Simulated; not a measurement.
# Sn3Y2Ge, r2SCAN: a self-consistent calculation at fixed positions

Program: an electronic-structure code (development build), plane waves with its own PAW datasets. The cell is a crystal's, with a point defect. It was generated, and needn't be a real material.

## Input

Lengths are in Å, energies in eV and positions fractional. Keys for the starting density, mixing and convergence are left out.

```yaml
crystal:
  lattice:
    - [4.118332, 0.025681, -0.027051]
    - [2.008217, -8.109224, 0.005191]
    - [0.026822, 0.009354, -4.128305]
  atoms:
    - { symbol: Sn, position: [0.372856, 0.121447, 0.719997] }
    - { symbol: Sn, position: [0.480007, 0.88188, 0.335838] }
    - { symbol: "Y", position: [0.216835, 0.747695, 0.788871] }
    - { symbol: "Y", position: [0.898802, 0.220513, 0.291549] }
    - { symbol: Ge, position: [0.775502, 0.505958, 0.819506] }
    - { symbol: Sn, position: [0.253753, 0.504217, 0.330479] }
kpoints:
  mp_grid: { grid: [5, 3, 4], shift: [0.5, 0.0, 0.5] }
magnetization:
  spin_polarized: false
scf:
  occupations: { method: cold, width: 0.0702 }
  lower_state_search: "off"
hamiltonian:
  pseudopotentials: { kind: paw }
  xc: r2scan
basis:
  ecutwfc: 500
```

## Result

- Free energy: -30138.1504 eV per cell, -5023.0251 eV per atom (its zero depends on the PAW datasets)
- Energy extrapolated to zero smearing: -30138.1507 eV per cell
- Valence electrons: 78
- k-points at the start of the run: 30
- Spin: not polarised

Electrons near each atom are the smooth valence density's integral over a sphere (radii in Å: Sn 1.40, Y 1.40, Ge 1.40). The spheres may overlap, only waves up to 11 Å⁻¹ are summed, and the values aren't ionic charges.

| Atom | Electrons |
|---|---|
| Sn 1 | 12.58 |
| Sn 2 | 12.61 |
| Y 3 | 9.24 |
| Y 4 | 9.04 |
| Ge 5 | 13.03 |
| Sn 6 | 12.43 |

Long-wave Fourier components of the smooth valence density, as its integral over the cell times exp(-iG·r), in electrons:

| h k l | d, Å | Re | Im |
|---|---|---|---|
| 0 1 0 | 8.121 | -5.64 | 0.81 |
| 0 0 1 | 4.128 | -7.49 | 2.66 |
| 0 2 0 | 4.061 | 8.92 | -4.20 |
| 1 0 0 | 4.003 | -8.48 | -10.3 |
| 1 1 0 | 3.980 | -6.36 | -12.2 |
| 0 1 -1 | 3.687 | -4.72 | 3.07 |
| 0 1 1 | 3.673 | -5.67 | -0.76 |
| 1 -1 0 | 3.297 | -16.8 | -0.90 |
| 1 2 0 | 3.258 | -8.88 | -1.02 |
| 0 2 -1 | 2.901 | -13.5 | -3.28 |
| 1 0 1 | 2.894 | 1.88 | 7.42 |
| 0 2 1 | 2.889 | 13.0 | -1.10 |
| 1 1 1 | 2.882 | 9.47 | -7.64 |
| 1 0 -1 | 2.854 | 8.09 | 7.44 |

This state isn't known to be the ground state.
